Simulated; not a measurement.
# SeBeO4, r2SCAN: a self-consistent calculation at fixed positions

Program: an electronic-structure code (development build), plane waves with its own PAW datasets. The cell is a known structure type with other elements put in, then strained and with its atoms displaced. It was generated, and needn't be a real material.

## Input

Lengths are in Å, energies in eV and positions fractional. Keys for the starting density, mixing and convergence are left out.

```yaml
crystal:
  lattice:
    - [0.119908, 4.552335, -0.020884]
    - [4.488882, 0.119908, -0.114793]
    - [2.392599, 2.352168, -3.639661]
  atoms:
    - { symbol: Se, position: [0.991829, 0.022268, 0.003273] }
    - { symbol: Be, position: [0.74054, 0.236721, 0.495739] }
    - { symbol: O, position: [0.366511, 0.008236, 0.728121] }
    - { symbol: O, position: [0.980275, 0.081249, 0.278863] }
    - { symbol: O, position: [0.887659, 0.242266, 0.750829] }
    - { symbol: O, position: [0.723562, 0.629779, 0.269143] }
kpoints:
  mp_grid: { grid: [5, 5, 5], shift: [0.0, 0.5, 0.5] }
magnetization:
  spin_polarized: false
scf:
  occupations: { method: fermi_dirac }
  lower_state_search: "off"
hamiltonian:
  pseudopotentials: { kind: paw }
  xc: r2scan
basis:
  ecutwfc: 500
```

## Result

- Free energy: -7841.3117 eV per cell, -1306.8853 eV per atom (its zero depends on the PAW datasets)
- Energy extrapolated to zero smearing: -7841.3117 eV per cell
- Valence electrons: 42
- k-points at the start of the run: 63
- Spin: not polarised

Electrons near each atom are the smooth valence density's integral over a sphere (radii in Å: Se 1.40, Be 1.31, O 0.95). The spheres may overlap, only waves up to 11 Å⁻¹ are summed, and the values aren't ionic charges.

| Atom | Electrons |
|---|---|
| Se 1 | 20.49 |
| Be 2 | 5.21 |
| O 3 | 6.02 |
| O 4 | 6.17 |
| O 5 | 6.31 |
| O 6 | 6.01 |

Long-wave Fourier components of the smooth valence density, as its integral over the cell times exp(-iG·r), in electrons:

| h k l | d, Å | Re | Im |
|---|---|---|---|
| 0 1 1 | 3.883 | 17.2 | 3.35 |
| 1 0 1 | 3.847 | 17.7 | -4.21 |
| 1 0 0 | 3.823 | 16.4 | 6.54 |
| 0 1 0 | 3.712 | 17.8 | -6.36 |
| 0 0 1 | 3.568 | 8.66 | -0.18 |
| 1 1 1 | 3.279 | 11.7 | -1.59 |
| 1 -1 0 | 3.111 | 11.8 | 2.24 |
| 1 1 2 | 2.466 | 8.78 | 10.4 |
| 1 -1 -1 | 2.380 | 8.34 | 13.0 |
| 1 1 0 | 2.366 | 10.2 | -10.7 |
| 1 -1 1 | 2.311 | 8.29 | -8.72 |
| 2 0 1 | 2.274 | 1.36 | 0.45 |
| 0 2 1 | 2.240 | 1.87 | -3.17 |
| 0 1 2 | 2.146 | 4.17 | 0.79 |

This state isn't known to be the ground state.
